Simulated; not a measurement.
# Rb2H6, PBE: a self-consistent calculation at fixed positions

Program: an electronic-structure code (development build), plane waves with its own PAW datasets. The cell is a known structure type with other elements put in, at an estimated volume, with no exact symmetry. It was generated, and needn't be a real material.

## Input

Lengths are in Å, energies in eV and positions fractional. Keys for the starting density, mixing and convergence are left out.

```yaml
crystal:
  lattice:
    - [2.7198658, 4.72589582, 0.02513062]
    - [-2.80343972, 4.77414676, -0.0575215]
    - [0.10107019, -3.18324575, 4.8545058]
  atoms:
    - { symbol: Rb, position: [0.992998, 0.002804, 0.994645] }
    - { symbol: Rb, position: [0.498017, 0.498199, 0.486419] }
    - { symbol: H, position: [0.863438, 0.61618, 0.740373] }
    - { symbol: H, position: [0.268691, 0.871075, 0.747793] }
    - { symbol: H, position: [0.60698, 0.253744, 0.750164] }
    - { symbol: H, position: [0.110342, 0.382648, 0.239716] }
    - { symbol: H, position: [0.743296, 0.103671, 0.211854] }
    - { symbol: H, position: [0.361903, 0.764001, 0.252858] }
kpoints:
  mp_grid: { grid: [4, 4, 4], shift: [0.5, 0.0, 0.0] }
magnetization:
  spin_polarized: false
scf:
  occupations: { method: fermi_dirac }
hamiltonian:
  pseudopotentials: { kind: paw }
  xc: pbe
basis:
  ecutwfc: 420
```

## Result

- Free energy: -6617.5309 eV per cell, -827.1914 eV per atom (its zero depends on the PAW datasets)
- Energy extrapolated to zero smearing: -6617.4635 eV per cell
- Valence electrons: 24
- k-points at the start of the run: 32
- Spin: not polarised

Electrons near each atom are the smooth valence density's integral over a sphere (radii in Å: Rb 1.40, H 0.66). The spheres may overlap, only waves up to 11 Å⁻¹ are summed, and the values aren't ionic charges.

| Atom | Electrons |
|---|---|
| Rb 1 | 7.65 |
| Rb 2 | 7.64 |
| H 3 | 0.57 |
| H 4 | 0.57 |
| H 5 | 0.56 |
| H 6 | 0.57 |
| H 7 | 0.58 |
| H 8 | 0.57 |

Long-wave Fourier components of the smooth valence density, as its integral over the cell times exp(-iG·r), in electrons:

| h k l | d, Å | Re | Im |
|---|---|---|---|
| 0 0 1 | 4.842 | 0.22 | -0.29 |
| 1 0 0 | 4.534 | -0.18 | 0.16 |
| 0 1 0 | 4.526 | 0.05 | -0.08 |
| 1 1 -1 | 4.523 | -0.03 | 0.49 |
| 0 1 -1 | 4.065 | 11.9 | -0.75 |
| 1 1 0 | 3.963 | 11.5 | 0.23 |
| 1 0 -1 | 3.928 | 11.7 | 0.06 |
| 1 0 1 | 2.914 | 7.40 | 0.61 |
| 1 1 -2 | 2.894 | 7.27 | -0.65 |
| 0 1 1 | 2.858 | 7.44 | 0.16 |
| 1 2 -1 | 2.768 | 5.61 | -0.28 |
| 1 -1 0 | 2.760 | 5.42 | 0.17 |
| 2 1 -1 | 2.726 | 5.42 | -0.07 |
| 0 1 -2 | 2.520 | 0.21 | 0.24 |

This state isn't known to be the ground state.
